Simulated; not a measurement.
# Sn2As4, a composed functional: a self-consistent calculation at fixed positions

Program: an electronic-structure code (development build), plane waves with its own PAW datasets. The cell is a known structure type with other elements put in, at an estimated volume. It was generated, and needn't be a real material.

## Input

Lengths are in Å, energies in eV and positions fractional. Keys for the starting density, mixing and convergence are left out.

```yaml
crystal:
  lattice:
    - [5.753063, 0.0, 0.0]
    - [0.0, 5.753063, 0.0]
    - [0.0, 0.0, 3.869581]
  atoms:
    - { symbol: Sn, position: [0.0, 0.0, 0.0] }
    - { symbol: Sn, position: [0.5, 0.5, 0.5] }
    - { symbol: As, position: [0.30562, 0.30562, 0.0] }
    - { symbol: As, position: [0.19438, 0.80562, 0.5] }
    - { symbol: As, position: [0.69438, 0.69438, 0.0] }
    - { symbol: As, position: [0.80562, 0.19438, 0.5] }
kpoints:
  mp_grid: { grid: [2, 2, 3], shift: [0, 0, 0] }
magnetization:
  spin_polarized: false
scf:
  occupations: { method: fermi_dirac }
hamiltonian:
  pseudopotentials: { kind: paw }
  xc: { preset: r2scan0, exx: 0.069 }
basis:
  ecutwfc: 500
```

## Result

The hybrid ran on the mesh above. Its free energy and density were then corrected to a 3×3×5 mesh, by adding the change that an r2SCAN run showed between the two meshes.

- Free energy: -31528.3071 eV per cell, -5254.7179 eV per atom (its zero depends on the PAW datasets)
- Valence electrons: 88
- k-points at the start of the run: 6
- Spin: not polarised

Electrons near each atom are the smooth valence density's integral over a sphere (radii in Å: Sn 1.40, As 1.40). The spheres may overlap, only waves up to 11 Å⁻¹ are summed, and the values aren't ionic charges.

| Atom | Electrons |
|---|---|
| Sn 1 | 12.71 |
| Sn 2 | 12.71 |
| As 3 | 14.24 |
| As 4 | 14.24 |
| As 5 | 14.24 |
| As 6 | 14.24 |

Long-wave Fourier components of the smooth valence density, as its integral over the cell times exp(-iG·r), in electrons:

| h k l | d, Å | Re | Im |
|---|---|---|---|
| 1 1 0 | 4.068 | 25.5 | 0.00 |
| 1 -1 0 | 4.068 | 25.5 | 0.00 |
| 0 1 1 | 3.211 | 2.80 | 0.00 |
| 0 1 -1 | 3.211 | 2.80 | 0.00 |
| 1 0 1 | 3.211 | 2.80 | 0.00 |
| 1 0 -1 | 3.211 | 2.80 | 0.00 |
| 0 2 0 | 2.877 | -14.2 | 0.00 |
| 2 0 0 | 2.877 | -14.2 | 0.00 |
| 1 1 1 | 2.804 | -33.9 | 0.00 |
| 1 1 -1 | 2.804 | -33.9 | 0.00 |
| 1 -1 1 | 2.804 | 33.9 | 0.00 |
| 1 -1 -1 | 2.804 | 33.9 | 0.00 |
| 1 2 0 | 2.573 | 21.8 | 0.00 |
| 1 -2 0 | 2.573 | -21.8 | 0.00 |

This state isn't known to be the ground state.
